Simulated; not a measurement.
# Ge8Ni4Tb4, PBE: a self-consistent calculation at fixed positions

Program: an electronic-structure code (development build), plane waves with its own PAW datasets. The cell is disordered. It was generated, and needn't be a real material.

## Input

Lengths are in Å, energies in eV and positions fractional. Keys for the starting density, mixing and convergence are left out.

```yaml
crystal:
  lattice:
    - [6.062208, -0.673137, 0.605375]
    - [0.497279, 6.166751, -0.664433]
    - [-1.154892, 0.787081, 7.275945]
  atoms:
    - { symbol: Ge, position: [0.557391, 0.437818, 0.964925] }
    - { symbol: Ge, position: [0.785542, 0.037884, 0.863527] }
    - { symbol: Ge, position: [0.586156, 0.086452, 0.185459] }
    - { symbol: Ge, position: [0.237023, 0.623278, 0.103126] }
    - { symbol: Ge, position: [0.485939, 0.840981, 0.955742] }
    - { symbol: Ge, position: [0.285958, 0.101516, 0.389551] }
    - { symbol: Ge, position: [0.03486, 0.316887, 0.802581] }
    - { symbol: Ge, position: [0.884409, 0.294233, 0.089191] }
    - { symbol: Ni, position: [0.306073, 0.731827, 0.437928] }
    - { symbol: Ni, position: [0.464226, 0.412896, 0.278929] }
    - { symbol: Ni, position: [0.470413, 0.983739, 0.660442] }
    - { symbol: Ni, position: [0.091999, 0.41849, 0.35378] }
    - { symbol: Tb, position: [0.821706, 0.717248, 0.19005] }
    - { symbol: Tb, position: [0.654998, 0.528037, 0.614639] }
    - { symbol: Tb, position: [0.858268, 0.082605, 0.499365] }
    - { symbol: Tb, position: [0.09928, 0.757138, 0.764054] }
kpoints:
  mp_grid: { grid: [3, 3, 3], shift: [0.5, 0.5, 0.0] }
magnetization:
  spin_polarized: false
scf:
  occupations: { method: fermi_dirac }
  lower_state_search: "off"
hamiltonian:
  pseudopotentials: { kind: paw }
  xc: pbe
basis:
  ecutwfc: 420
```

## Result

- Free energy: -97471.4948 eV per cell, -6091.9684 eV per atom (its zero depends on the PAW datasets)
- Energy extrapolated to zero smearing: -97469.9471 eV per cell
- Valence electrons: 260
- k-points at the start of the run: 14
- Spin: not polarised

Electrons near each atom are the smooth valence density's integral over a sphere (radii in Å: Ge 1.40, Ni 1.38, Tb 1.40). The spheres may overlap, only waves up to 11 Å⁻¹ are summed, and the values aren't ionic charges.

| Atom | Electrons |
|---|---|
| Ge 1 | 13.29 |
| Ge 2 | 13.54 |
| Ge 3 | 13.50 |
| Ge 4 | 13.38 |
| Ge 5 | 13.65 |
| Ge 6 | 13.25 |
| Ge 7 | 13.17 |
| Ge 8 | 13.53 |
| Ni 9 | 17.76 |
| Ni 10 | 18.08 |
| Ni 11 | 17.83 |
| Ni 12 | 17.90 |
| Tb 13 | 17.16 |
| Tb 14 | 16.99 |
| Tb 15 | 17.13 |
| Tb 16 | 17.14 |

Long-wave Fourier components of the smooth valence density, as its integral over the cell times exp(-iG·r), in electrons:

| h k l | d, Å | Re | Im |
|---|---|---|---|
| 0 0 1 | 7.391 | -6.31 | -16.5 |
| 0 1 0 | 6.217 | -7.98 | 2.83 |
| 1 0 0 | 6.110 | -15.2 | 2.87 |
| 1 0 -1 | 4.878 | 10.1 | 15.8 |
| 0 1 -1 | 4.793 | 3.07 | -24.3 |
| 0 1 1 | 4.723 | -23.6 | 30.1 |
| 1 0 1 | 4.556 | -13.6 | 29.3 |
| 1 -1 0 | 4.450 | -32.4 | 24.7 |
| 1 1 0 | 4.270 | 12.7 | 3.10 |
| 1 -1 -1 | 3.881 | -7.07 | 19.4 |
| 1 1 -1 | 3.795 | -20.6 | 2.06 |
| 1 -1 1 | 3.747 | -3.71 | -5.64 |
| 0 0 2 | 3.695 | -10.6 | 6.98 |
| 1 1 1 | 3.607 | 22.3 | 20.8 |

This state isn't known to be the ground state.
